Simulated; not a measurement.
# Zn2RuCuS4, PBE: a self-consistent calculation at fixed positions

Program: an electronic-structure code (development build), plane waves with its own PAW datasets. The cell is a known structure type with other elements put in, at an estimated volume. It was generated, and needn't be a real material.

## Input

Lengths are in Å, energies in eV and positions fractional. Keys for the starting density, mixing and convergence are left out.

```yaml
crystal:
  lattice:
    - [0.0, 5.273914, 0.0]
    - [5.273914, 0.0, 0.0]
    - [2.636957, 2.636957, -5.206104]
  atoms:
    - { symbol: Zn, position: [0.75, 0.25, 0.5] }
    - { symbol: Zn, position: [0.25, 0.75, 0.5] }
    - { symbol: Ru, position: [0.0, 0.0, 0.0] }
    - { symbol: Cu, position: [0.5, 0.5, 0.0] }
    - { symbol: S, position: [0.62745, 0.62745, 0.25288] }
    - { symbol: S, position: [0.37255, 0.88033, 0.74712] }
    - { symbol: S, position: [0.11967, 0.11967, 0.25288] }
    - { symbol: S, position: [0.88033, 0.37255, 0.74712] }
kpoints:
  mp_grid: { grid: [4, 4, 4], shift: [0.0, 0.0, 0.5] }
magnetization:
  spin_polarized: false
scf:
  occupations: { method: fermi_dirac, width: 0.0249 }
  lower_state_search: "off"
hamiltonian:
  pseudopotentials: { kind: paw }
  xc: pbe
basis:
  ecutwfc: 420
```

## Result

- Free energy: -22752.7660 eV per cell, -2844.0958 eV per atom (its zero depends on the PAW datasets)
- Energy extrapolated to zero smearing: -22752.7593 eV per cell
- Valence electrons: 83
- k-points at the start of the run: 11
- Spin: not polarised

Electrons near each atom are the smooth valence density's integral over a sphere (radii in Å: Zn 1.40, Ru 1.40, Cu 1.40, S 1.32). The spheres may overlap, only waves up to 11 Å⁻¹ are summed, and the values aren't ionic charges.

| Atom | Electrons |
|---|---|
| Zn 1 | 11.76 |
| Zn 2 | 11.76 |
| Ru 3 | 15.52 |
| Cu 4 | 18.77 |
| S 5 | 5.58 |
| S 6 | 5.58 |
| S 7 | 5.58 |
| S 8 | 5.58 |

Long-wave Fourier components of the smooth valence density, as its integral over the cell times exp(-iG·r), in electrons:

| h k l | d, Å | Re | Im |
|---|---|---|---|
| 0 0 1 | 5.206 | 9.36 | 0.00 |
| 0 1 0 | 4.705 | -3.76 | 0.00 |
| 0 1 1 | 4.705 | -3.76 | 0.00 |
| 1 0 0 | 4.705 | -3.76 | 0.00 |
| 1 0 1 | 4.705 | -3.76 | 0.00 |
| 1 1 1 | 3.729 | 8.52 | 0.00 |
| 1 -1 0 | 3.729 | 8.52 | 0.00 |
| 1 1 0 | 3.032 | 41.2 | -10.7 |
| 1 1 2 | 3.032 | 41.2 | 10.7 |
| 1 -1 1 | 3.032 | 41.2 | -10.7 |
| 1 -1 -1 | 3.032 | 41.2 | 10.7 |
| 0 1 2 | 2.899 | -5.17 | 0.00 |
| 0 1 -1 | 2.899 | -5.17 | 0.00 |
| 1 0 2 | 2.899 | -5.17 | 0.00 |

This state isn't known to be the ground state.
